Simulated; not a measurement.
# Ge2Zn2P3Mo, a composed functional: a self-consistent calculation at fixed positions

Program: an electronic-structure code (development build), plane waves with its own PAW datasets. The cell is a crystal's, with a point defect. It was generated, and needn't be a real material.

## Input

Lengths are in Å, energies in eV and positions fractional. Keys for the starting density, mixing and convergence are left out.

```yaml
crystal:
  lattice:
    - [-0.074081, 5.535336, 0.026164]
    - [5.4718, -0.074081, 0.034025]
    - [2.665333, 2.704847, -5.347075]
  atoms:
    - { symbol: Ge, position: [0.489892, 0.523612, 0.000327] }
    - { symbol: Ge, position: [0.277676, 0.752223, 0.446235] }
    - { symbol: Zn, position: [0.999608, 0.973989, 0.018006] }
    - { symbol: Zn, position: [0.727032, 0.251464, 0.49626] }
    - { symbol: P, position: [0.362119, 0.380669, 0.739493] }
    - { symbol: P, position: [0.6309, 0.136225, 0.193064] }
    - { symbol: Mo, position: [0.902077, 0.868659, 0.729731] }
    - { symbol: P, position: [0.134565, 0.633032, 0.275537] }
kpoints:
  mp_grid: { grid: [2, 3, 2], shift: [0, 0, 0] }
magnetization:
  spin_polarized: false
scf:
  occupations: { method: gaussian, width: 0.0134 }
hamiltonian:
  pseudopotentials: { kind: paw }
  xc: { preset: r2scan0, exx: 0.144 }
total_charge: -1
basis:
  ecutwfc: 500
```

## Result

The hybrid ran on the mesh above. Its free energy and density were then corrected to a 4×4×4 mesh, by adding the change that an r2SCAN run showed between the two meshes.

- Free energy: -22483.8175 eV per cell, -2810.4772 eV per atom (its zero depends on the PAW datasets)
- Valence electrons: 82
- k-points at the start of the run: 8
- Spin: not polarised

Electrons near each atom are the smooth valence density's integral over a sphere (radii in Å: Ge 1.40, Zn 1.40, P 1.39, Mo 1.40). The spheres may overlap, only waves up to 11 Å⁻¹ are summed, and the values aren't ionic charges.

| Atom | Electrons |
|---|---|
| Ge 1 | 13.31 |
| Ge 2 | 13.88 |
| Zn 3 | 11.73 |
| Zn 4 | 11.49 |
| P 5 | 4.61 |
| P 6 | 4.69 |
| Mo 7 | 12.79 |
| P 8 | 5.25 |

Long-wave Fourier components of the smooth valence density, as its integral over the cell times exp(-iG·r), in electrons:

| h k l | d, Å | Re | Im |
|---|---|---|---|
| 0 0 1 | 5.377 | -0.37 | 2.56 |
| 1 0 0 | 4.940 | 1.66 | 1.55 |
| 1 0 1 | 4.901 | -7.92 | 6.99 |
| 0 1 0 | 4.901 | 3.41 | 10.8 |
| 0 1 1 | 4.851 | -3.05 | 4.22 |
| 1 -1 0 | 3.944 | 6.57 | -0.74 |
| 1 1 1 | 3.839 | -6.96 | -4.02 |
| 1 -1 1 | 3.183 | 36.7 | 17.1 |
| 1 -1 -1 | 3.177 | 33.1 | -15.6 |
| 1 1 0 | 3.147 | 38.2 | 13.9 |
| 1 1 2 | 3.101 | 37.3 | -8.32 |
| 1 0 -1 | 3.022 | 6.48 | -4.45 |
| 0 1 -1 | 3.016 | -0.09 | -2.13 |
| 1 0 2 | 2.995 | -1.13 | -5.41 |

This state isn't known to be the ground state.
